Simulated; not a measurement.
# Rh2YSi2, PBE: a self-consistent calculation at fixed positions

Program: an electronic-structure code (development build), plane waves with its own PAW datasets. The cell matches entry 1539353 of the Crystallography Open Database, at 0.993 times its volume per atom.

## Input

Lengths are in Å, energies in eV and positions fractional. Keys for the starting density, mixing and convergence are left out.

```yaml
crystal:
  lattice:
    - [-2.00650409, 2.00650409, 4.93770582]
    - [2.00650409, -2.00650409, 4.93770582]
    - [2.00650409, 2.00650409, -4.93770582]
  atoms:
    - { symbol: Rh, position: [0.75, 0.25, 0.5], spin: 1, spin_axis: [0.35233, 0.35233, -0.86702] }
    - { symbol: Rh, position: [0.25, 0.75, 0.5], spin: 1, spin_axis: [0.35233, 0.35233, -0.86702] }
    - { symbol: "Y", position: [0.0, 0.0, 0.0] }
    - { symbol: Si, position: [0.375, 0.375, 0.0] }
    - { symbol: Si, position: [0.625, 0.625, 0.0] }
kpoints:
  mp_grid: { grid: [5, 5, 6], shift: [0.5, 0.5, 0.5] }
magnetization:
  noncollinear: true
  spin_orbit: false
scf:
  occupations: { method: fermi_dirac }
hamiltonian:
  pseudopotentials: { kind: paw }
  xc: pbe
basis:
  ecutwfc: 420
```

## Result

- Free energy: -17931.6375 eV per cell, -3586.3275 eV per atom (its zero depends on the PAW datasets)
- Energy extrapolated to zero smearing: -17931.5969 eV per cell
- Valence electrons: 53
- k-points at the start of the run: 45
- Spin: spinor wavefunctions, with every site's spin moment under 0.01 μB

Electrons near each atom are the smooth valence density's integral over a sphere (radii in Å: Rh 1.40, Y 1.40, Si 1.40). The spheres may overlap, only waves up to 11 Å⁻¹ are summed, and the values aren't ionic charges.

| Atom | Electrons |
|---|---|
| Rh 1 | 16.68 |
| Rh 2 | 16.68 |
| Y 3 | 8.90 |
| Si 4 | 4.01 |
| Si 5 | 4.01 |

Long-wave Fourier components of the smooth valence density, as its integral over the cell times exp(-iG·r), in electrons:

| h k l | d, Å | Re | Im |
|---|---|---|---|
| 1 1 -1 | 4.938 | -20.4 | 0.00 |
| 0 1 0 | 3.718 | 4.03 | 0.00 |
| 0 1 -1 | 3.718 | 4.03 | 0.00 |
| 1 0 0 | 3.718 | 4.03 | 0.00 |
| 1 0 -1 | 3.718 | 4.03 | 0.00 |
| 0 0 1 | 2.838 | -13.7 | 0.00 |
| 1 -1 0 | 2.838 | -13.7 | 0.00 |
| 1 2 -2 | 2.545 | 5.08 | 0.00 |
| 1 2 -1 | 2.545 | 5.08 | 0.00 |
| 2 1 -2 | 2.545 | 5.08 | 0.00 |
| 2 1 -1 | 2.545 | 5.08 | 0.00 |
| 2 2 -2 | 2.469 | 20.5 | 0.00 |
| 0 2 -1 | 2.460 | 21.6 | 0.00 |
| 1 1 0 | 2.460 | 21.6 | 0.00 |

This state isn't known to be the ground state.
